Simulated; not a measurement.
# ZnF6Sn, PBEsol with spin-orbit coupling: a self-consistent calculation at fixed positions

Program: an electronic-structure code (development build), plane waves with its own PAW datasets. The cell is strained, with displaced atoms. It was generated, and needn't be a real material.

## Input

Lengths are in Å, energies in eV and positions fractional. Keys for the starting density, mixing and convergence are left out.

```yaml
crystal:
  lattice:
    - [5.402589, -0.190031, 0.014046]
    - [-2.865867, 4.712222, 0.054782]
    - [-2.743764, 1.697027, 4.605807]
  atoms:
    - { symbol: Zn, position: [0.504326, 0.49675, 0.5129] }
    - { symbol: F, position: [0.412181, 0.968936, 0.250383] }
    - { symbol: F, position: [0.008885, 0.187688, 0.237441] }
    - { symbol: F, position: [0.804394, 0.57555, 0.248297] }
    - { symbol: F, position: [0.580154, 0.0169, 0.745897] }
    - { symbol: F, position: [0.98903, 0.800381, 0.760198] }
    - { symbol: F, position: [0.199397, 0.420387, 0.754122] }
    - { symbol: Sn, position: [0.995057, 0.99337, 0.998868] }
kpoints:
  mp_grid: { grid: [4, 4, 4], shift: [0.5, 0.0, 0.0] }
magnetization:
  noncollinear: true
  spin_orbit: true
scf:
  occupations: { method: fermi_dirac }
hamiltonian:
  pseudopotentials: { kind: paw_fr }
  xc: pbesol
basis:
  ecutwfc: 420
```

## Result

- Free energy: -14035.4558 eV per cell, -1754.4320 eV per atom (its zero depends on the PAW datasets)
- Energy extrapolated to zero smearing: -14035.4558 eV per cell
- Valence electrons: 68
- k-points at the start of the run: 32
- Spin: spinor wavefunctions, with every site's spin moment under 0.01 μB

Electrons near each atom are the smooth valence density's integral over a sphere (radii in Å: Zn 1.40, F 0.96, Sn 1.40). The spheres may overlap, only waves up to 11 Å⁻¹ are summed, and the values aren't ionic charges.

| Atom | Electrons |
|---|---|
| Zn 1 | 10.42 |
| F 2 | 6.65 |
| F 3 | 6.64 |
| F 4 | 6.68 |
| F 5 | 6.65 |
| F 6 | 6.63 |
| F 7 | 6.66 |
| Sn 8 | 12.70 |

Long-wave Fourier components of the smooth valence density, as the integral over the cell of the density times exp(-iG·r), in electrons:

| h k l | d, Å | Re | Im |
|---|---|---|---|
| 0 0 1 | 4.591 | 1.65 | 0.84 |
| 1 -1 -1 | 4.548 | 6.83 | -0.45 |
| 0 1 0 | 4.334 | 6.22 | 0.80 |
| 1 0 0 | 4.316 | 6.30 | 0.35 |
| 1 -1 0 | 3.925 | 14.2 | -0.51 |
| 0 1 1 | 3.879 | 14.7 | -0.48 |
| 1 0 -1 | 3.744 | 14.9 | 0.84 |
| 1 -1 -2 | 2.810 | 18.4 | 0.58 |
| 1 0 1 | 2.764 | 20.3 | -0.96 |
| 1 -2 -1 | 2.754 | 1.72 | 0.32 |
| 0 1 -1 | 2.723 | 18.4 | 1.20 |
| 2 -1 -1 | 2.696 | 0.23 | 0.44 |
| 1 1 0 | 2.591 | 2.60 | 0.06 |
| 0 1 2 | 2.393 | -6.09 | 0.54 |

This state isn't known to be the ground state.
